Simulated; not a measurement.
# Bi2O4HoBr, r2SCAN: a self-consistent calculation at fixed positions

Program: an electronic-structure code (development build), plane waves with its own PAW datasets. The cell is strained, with displaced atoms. It was generated, and needn't be a real material.

## Input

Lengths are in Å, energies in eV and positions fractional. Keys for the starting density, mixing and convergence are left out.

```yaml
crystal:
  lattice:
    - [3.913695, 0.00235, 0.080046]
    - [0.00235, 3.807831, 0.040761]
    - [0.189314, 0.096402, 9.242032]
  atoms:
    - { symbol: Bi, position: [0.52427, 0.49173, 0.736298] }
    - { symbol: Bi, position: [0.455731, 0.491572, 0.268391] }
    - { symbol: O, position: [0.523661, 0.011432, 0.835492] }
    - { symbol: O, position: [0.958852, 0.494412, 0.861707] }
    - { symbol: O, position: [0.48279, 0.01194, 0.142318] }
    - { symbol: O, position: [0.006208, 0.485018, 0.150892] }
    - { symbol: Ho, position: [0.009862, 0.008597, 0.000102] }
    - { symbol: Br, position: [0.020164, 0.002493, 0.493872] }
kpoints:
  mp_grid: { grid: [5, 5, 2], shift: [0.5, 0.0, 0.5] }
magnetization:
  spin_polarized: false
scf:
  occupations: { method: fermi_dirac }
  lower_state_search: standard
hamiltonian:
  pseudopotentials: { kind: paw }
  xc: r2scan
basis:
  ecutwfc: 500
```

## Result

- Free energy: -41222.7739 eV per cell, -5152.8467 eV per atom (its zero depends on the PAW datasets)
- Energy extrapolated to zero smearing: -41222.5968 eV per cell
- Valence electrons: 82
- k-points at the start of the run: 25
- Spin: not polarised

Electrons near each atom are the smooth valence density's integral over a sphere (radii in Å: Bi 1.40, O 0.95, Ho 1.40, Br 1.40). The spheres may overlap, only waves up to 11 Å⁻¹ are summed, and the values aren't ionic charges.

| Atom | Electrons |
|---|---|
| Bi 1 | 12.89 |
| Bi 2 | 12.75 |
| O 3 | 5.79 |
| O 4 | 5.76 |
| O 5 | 5.74 |
| O 6 | 5.75 |
| Ho 7 | 18.92 |
| Br 8 | 6.11 |

Long-wave Fourier components of the smooth valence density, as its integral over the cell times exp(-iG·r), in electrons:

| h k l | d, Å | Re | Im |
|---|---|---|---|
| 0 0 1 | 9.235 | 24.4 | -0.05 |
| 0 0 2 | 4.617 | -5.99 | 0.64 |
| 1 0 0 | 3.911 | 0.67 | -1.38 |
| 0 1 0 | 3.807 | 0.40 | -3.30 |
| 1 0 1 | 3.656 | 7.52 | -0.69 |
| 1 0 -1 | 3.550 | 19.5 | 1.67 |
| 0 1 1 | 3.546 | 12.4 | -1.02 |
| 0 1 -1 | 3.494 | 12.9 | -1.91 |
| 0 0 3 | 3.078 | -1.54 | -1.46 |
| 1 0 2 | 3.046 | 31.0 | -0.31 |
| 0 1 2 | 2.968 | 30.2 | -0.47 |
| 1 0 -2 | 2.926 | 33.2 | -0.93 |
| 0 1 -2 | 2.908 | 30.1 | 1.22 |
| 1 1 0 | 2.729 | 11.8 | -0.92 |

This state isn't known to be the ground state.
